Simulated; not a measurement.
# Co4Sr, PBE: a self-consistent calculation at fixed positions

Program: an electronic-structure code (development build), plane waves with its own PAW datasets. The cell is a known structure type with other elements put in, at an estimated volume. It was generated, and needn't be a real material.

## Input

Lengths are in Å, energies in eV and positions fractional. Keys for the starting density, mixing and convergence are left out.

```yaml
crystal:
  lattice:
    - [0.0, 4.19852455, 0.0]
    - [4.19852455, 0.0, 0.0]
    - [2.09926228, 2.09926228, -5.23756972]
  atoms:
    - { symbol: Co, position: [0.75, 0.25, 0.5], spin: 3, spin_axis: [0.27578, 0.67122, -0.68805] }
    - { symbol: Co, position: [0.25, 0.75, 0.5], spin: 3, spin_axis: [-0.36728, 0.15938, 0.91635] }
    - { symbol: Co, position: [0.39572, 0.39572, 0.20856], spin: 3, spin_axis: [0.27578, 0.67122, -0.68805] }
    - { symbol: Co, position: [0.60428, 0.60428, 0.79144], spin: 3, spin_axis: [-0.36728, 0.15938, 0.91635] }
    - { symbol: Sr, position: [0.0, 0.0, 0.0] }
kpoints:
  mp_grid: { grid: [5, 5, 4], shift: [0.5, 0.5, 0.0] }
magnetization:
  noncollinear: true
  spin_orbit: false
scf:
  occupations: { method: fermi_dirac }
hamiltonian:
  pseudopotentials: { kind: paw }
  xc: pbe
basis:
  ecutwfc: 420
```

## Result

- Free energy: -24046.6103 eV per cell, -4809.3221 eV per atom (its zero depends on the PAW datasets)
- Energy extrapolated to zero smearing: -24046.5070 eV per cell
- Valence electrons: 78
- k-points at the start of the run: 51
- Spin: spinor wavefunctions
- Total spin moment of the cell: about (-0.7, 6.4, 1.8) μB

Electrons near each atom are the smooth valence density's integral over a sphere (radii in Å: Co 1.39, Sr 1.40). The spheres may overlap, only waves up to 11 Å⁻¹ are summed, and the values aren't ionic charges. The spin moments are the program's own, under a smooth weight round each atom that overlaps its neighbours', so an atom can show some of a neighbour's spin and they needn't add up to the total.

| Atom | Electrons | Spin moment (x, y, z), μB |
|---|---|---|
| Co 1 | 16.29 | -0.19, 1.72, 0.47 |
| Co 2 | 16.29 | -0.19, 1.72, 0.47 |
| Co 3 | 16.65 | -0.17, 1.58, 0.43 |
| Co 4 | 16.65 | -0.17, 1.58, 0.43 |
| Sr 5 | 8.08 | 0.01, -0.06, -0.02 |

Long-wave Fourier components of the smooth valence density, as its integral over the cell times exp(-iG·r), in electrons:

| h k l | d, Å | Re | Im |
|---|---|---|---|
| 0 0 1 | 5.238 | -15.2 | 0.00 |
| 0 1 0 | 3.897 | -16.3 | 0.00 |
| 0 1 1 | 3.897 | -16.3 | 0.00 |
| 1 0 0 | 3.897 | -16.3 | 0.00 |
| 1 0 1 | 3.897 | -16.3 | 0.00 |
| 1 1 1 | 2.969 | 4.61 | 0.00 |
| 1 -1 0 | 2.969 | 4.61 | 0.00 |
| 0 1 2 | 2.685 | 13.0 | 0.00 |
| 0 1 -1 | 2.685 | 13.0 | 0.00 |
| 1 0 2 | 2.685 | 13.0 | 0.00 |
| 1 0 -1 | 2.685 | 13.0 | 0.00 |
| 0 0 2 | 2.619 | 6.96 | 0.00 |
| 1 1 0 | 2.583 | 32.7 | 0.00 |
| 1 1 2 | 2.583 | 32.7 | 0.00 |

This state isn't known to be the ground state.
